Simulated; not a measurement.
# Se2MoCs, r2SCAN with spin-orbit coupling: a self-consistent calculation at fixed positions

Program: an electronic-structure code (development build), plane waves with its own PAW datasets. The cell is a known structure type with other elements put in, at an estimated volume. It was generated, and needn't be a real material.

## Input

Lengths are in Å, energies in eV and positions fractional. Keys for the starting density, mixing and convergence are left out.

```yaml
crystal:
  lattice:
    - [1.996435, 3.457925, 0.0]
    - [-1.996435, 3.457925, 0.0]
    - [0.0, -2.305283, 7.353704]
  atoms:
    - { symbol: Se, position: [0.2337, 0.2337, 0.7011] }
    - { symbol: Se, position: [0.7663, 0.7663, 0.2989] }
    - { symbol: Mo, position: [0.5, 0.5, 0.5], spin: 2, spin_axis: [0.0, -0.29913, 0.95421] }
    - { symbol: Cs, position: [0.0, 0.0, 0.0] }
kpoints:
  mp_grid: { grid: [5, 5, 3], shift: [0.5, 0.5, 0.5] }
magnetization:
  noncollinear: true
  spin_orbit: true
scf:
  occupations: { method: fermi_dirac }
hamiltonian:
  pseudopotentials: { kind: paw_fr }
  xc: r2scan
basis:
  ecutwfc: 500
```

## Result

- Free energy: -21587.1429 eV per cell, -5396.7857 eV per atom (its zero depends on the PAW datasets)
- Energy extrapolated to zero smearing: -21587.1415 eV per cell
- Valence electrons: 55
- k-points at the start of the run: 24
- Spin: spinor wavefunctions
- Total spin moment of the cell: about (0.0, -0.9, 2.9) μB

Electrons near each atom are the smooth valence density's integral over a sphere (radii in Å: Se 1.40, Mo 1.40, Cs 1.40). The spheres may overlap, only waves up to 11 Å⁻¹ are summed, and the values aren't ionic charges. The spin moments are the program's own, under a smooth weight round each atom that overlaps its neighbours', so an atom can show some of a neighbour's spin and they needn't add up to the total.

| Atom | Electrons | Spin moment (x, y, z), μB |
|---|---|---|
| Se 1 | 15.16 | 0.00, -0.01, 0.03 |
| Se 2 | 15.16 | 0.00, -0.01, 0.03 |
| Mo 3 | 12.27 | 0.00, -0.62, 1.97 |
| Cs 4 | 6.81 | 0.00, 0.00, 0.00 |

Long-wave Fourier components of the smooth valence density, as its integral over the cell times exp(-iG·r), in electrons:

| h k l | d, Å | Re | Im |
|---|---|---|---|
| 0 0 1 | 7.354 | -14.2 | 0.00 |
| 0 0 2 | 3.677 | -6.78 | 0.00 |
| 0 1 0 | 3.416 | -2.43 | 0.00 |
| 1 0 0 | 3.416 | -2.43 | 0.00 |
| 1 1 -1 | 3.416 | -2.43 | 0.00 |
| 0 1 -1 | 3.300 | -10.8 | 0.00 |
| 1 0 -1 | 3.300 | -10.8 | 0.00 |
| 1 1 0 | 3.300 | -10.8 | 0.00 |
| 0 1 1 | 2.930 | 30.1 | 0.00 |
| 1 0 1 | 2.930 | 30.1 | 0.00 |
| 1 1 -2 | 2.930 | 30.1 | 0.00 |
| 0 1 -2 | 2.722 | 5.44 | 0.00 |
| 1 0 -2 | 2.722 | 5.44 | 0.00 |
| 1 1 1 | 2.722 | 5.44 | 0.00 |

This state isn't known to be the ground state.
